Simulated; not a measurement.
# ClDyO4Bi2, PBE +U: a self-consistent calculation at fixed positions

Program: an electronic-structure code (development build), plane waves with its own PAW datasets. The cell is a known structure type with other elements put in, at an estimated volume. It was generated, and needn't be a real material.

## Input

Lengths are in Å, energies in eV and positions fractional. Keys for the starting density, mixing and convergence are left out.

```yaml
crystal:
  lattice:
    - [3.83803956, 0.0, 0.0]
    - [0.0, 3.83803956, 0.0]
    - [0.0, 0.0, 8.89037421]
  atoms:
    - { symbol: Cl, position: [0.0, 0.0, 0.5] }
    - { symbol: Dy, position: [0.0, 0.0, 0.0] }
    - { symbol: O, position: [0.5, 0.0, 0.848] }
    - { symbol: O, position: [0.0, 0.5, 0.848] }
    - { symbol: O, position: [0.5, 0.0, 0.152] }
    - { symbol: O, position: [0.0, 0.5, 0.152] }
    - { symbol: Bi, position: [0.5, 0.5, 0.7193] }
    - { symbol: Bi, position: [0.5, 0.5, 0.2807] }
kpoints:
  mp_grid: { grid: [5, 5, 2], shift: [0.0, 0.0, 0.5] }
magnetization:
  spin_polarized: true
scf:
  occupations: { method: fermi_dirac }
hamiltonian:
  pseudopotentials: { kind: paw }
  xc: pbe
  hubbard:
    projectors: all-electron-ortho-atomic
    sites:
      - { species: Dy, l: f, u_eff: 6.35 }
      - { species: O, l: p, u_eff: 0.0 }
    v: [{ species: [Dy, O], l: [f, p], v: 0.8, r_cut: 2.816 }]
basis:
  ecutwfc: 420
```

## Result

- Free energy: -38753.0202 eV per cell, -4844.1275 eV per atom (its zero depends on the PAW datasets)
- Energy extrapolated to zero smearing: -38753.0201 eV per cell
- Valence electrons: 81
- k-points at the start of the run: 25 (the crystal's symmetry wasn't imposed)
- Spin: collinear
- Total spin moment of the cell: about 5.0 μB

Electrons near each atom are the smooth valence density's integral over a sphere (radii in Å: Cl 1.28, Dy 1.40, O 0.95, Bi 1.40). The spheres may overlap, only waves up to 11 Å⁻¹ are summed, and the values aren't ionic charges. The spin moments are the program's own, from other spheres that don't overlap.

| Atom | Electrons | Spin moment, μB |
|---|---|---|
| Cl 1 | 6.20 | 0.00 |
| Dy 2 | 17.87 | 4.92 |
| O 3 | 5.71 | 0.00 |
| O 4 | 5.71 | 0.00 |
| O 5 | 5.71 | 0.00 |
| O 6 | 5.71 | 0.00 |
| Bi 7 | 12.74 | 0.00 |
| Bi 8 | 12.74 | 0.00 |

Long-wave Fourier components of the smooth valence density, as its integral over the cell times exp(-iG·r), in electrons:

| h k l | d, Å | Re | Im |
|---|---|---|---|
| 0 0 1 | 8.890 | 20.4 | 0.00 |
| 0 0 2 | 4.445 | -6.14 | 0.00 |
| 0 1 0 | 3.838 | -0.09 | 0.00 |
| 1 0 0 | 3.838 | -0.09 | 0.00 |
| 0 1 1 | 3.524 | 13.2 | 0.00 |
| 0 1 -1 | 3.524 | 13.2 | 0.00 |
| 1 0 1 | 3.524 | 13.2 | 0.00 |
| 1 0 -1 | 3.524 | 13.2 | 0.00 |
| 0 0 3 | 2.963 | 0.16 | 0.00 |
| 0 1 2 | 2.905 | 29.6 | 0.00 |
| 0 1 -2 | 2.905 | 29.6 | 0.00 |
| 1 0 2 | 2.905 | 29.6 | 0.00 |
| 1 0 -2 | 2.905 | 29.6 | 0.00 |
| 1 1 0 | 2.714 | 11.7 | 0.00 |

This state isn't known to be the ground state. An open f shell has many self-consistent states, and a run often ends in a higher one.
